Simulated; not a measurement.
# HgAg2I4Pb, a composed functional: a self-consistent calculation at fixed positions

Program: an electronic-structure code (development build), plane waves with its own PAW datasets. The cell is a crystal's, with a point defect. It was generated, and needn't be a real material.

## Input

Lengths are in Å, energies in eV and positions fractional. Keys for the starting density, mixing and convergence are left out.

```yaml
crystal:
  lattice:
    - [0.023618, 6.447044, -0.160443]
    - [6.134377, 0.023618, 0.046582]
    - [3.032419, 3.395761, -6.623105]
  atoms:
    - { symbol: Hg, position: [0.972608, 0.987298, 0.988211] }
    - { symbol: Ag, position: [0.473022, 0.478113, 0.070457] }
    - { symbol: I, position: [0.411814, 0.408181, 0.739301] }
    - { symbol: I, position: [0.602291, 0.057996, 0.275522] }
    - { symbol: I, position: [0.837321, 0.924999, 0.717691] }
    - { symbol: I, position: [0.107406, 0.589792, 0.275388] }
    - { symbol: Ag, position: [0.718645, 0.254678, 0.483329] }
    - { symbol: Pb, position: [0.984872, 0.531529, 0.980267] }
kpoints:
  mp_grid: { grid: [3, 3, 3], shift: [0.0, 0.5, 0.5] }
magnetization:
  spin_polarized: false
scf:
  occupations: { method: fermi_dirac }
  lower_state_search: "off"
hamiltonian:
  pseudopotentials: { kind: paw }
  xc: { exchange: { b88: 0.5, pbe: 0.5 }, correlation: pbe }
total_charge: -2
basis:
  ecutwfc: 420
```

## Result

- Free energy: -71035.5309 eV per cell, -8879.4414 eV per atom (its zero depends on the PAW datasets)
- Energy extrapolated to zero smearing: -71035.4522 eV per cell
- Valence electrons: 142
- k-points at the start of the run: 14
- Spin: not polarised

Electrons near each atom are the smooth valence density's integral over a sphere (radii in Å: Hg 1.40, Ag 1.40, I 1.40, Pb 1.40). The spheres may overlap, only waves up to 11 Å⁻¹ are summed, and the values aren't ionic charges.

| Atom | Electrons |
|---|---|
| Hg 1 | 18.87 |
| Ag 2 | 18.22 |
| I 3 | 15.27 |
| I 4 | 15.29 |
| I 5 | 15.31 |
| I 6 | 15.35 |
| Ag 7 | 18.34 |
| Pb 8 | 12.23 |

Long-wave Fourier components of the smooth valence density, as its integral over the cell times exp(-iG·r), in electrons:

| h k l | d, Å | Re | Im |
|---|---|---|---|
| 0 0 1 | 6.560 | 19.4 | -6.28 |
| 1 0 1 | 5.898 | 11.5 | -11.3 |
| 1 0 0 | 5.672 | 3.61 | 22.0 |
| 0 1 0 | 5.589 | -8.92 | -14.0 |
| 0 1 1 | 5.525 | -9.43 | 23.2 |
| 1 1 1 | 4.460 | 5.13 | 9.09 |
| 1 -1 0 | 4.424 | 5.27 | 7.08 |
| 1 -1 1 | 3.746 | 32.5 | 40.5 |
| 1 1 2 | 3.729 | 33.2 | -44.3 |
| 1 0 2 | 3.704 | 13.8 | 26.2 |
| 1 1 0 | 3.649 | 28.6 | 54.4 |
| 1 -1 -1 | 3.594 | 34.3 | -38.8 |
| 0 1 -1 | 3.586 | -8.89 | 8.67 |
| 1 0 -1 | 3.538 | 16.0 | -18.8 |

This state isn't known to be the ground state.
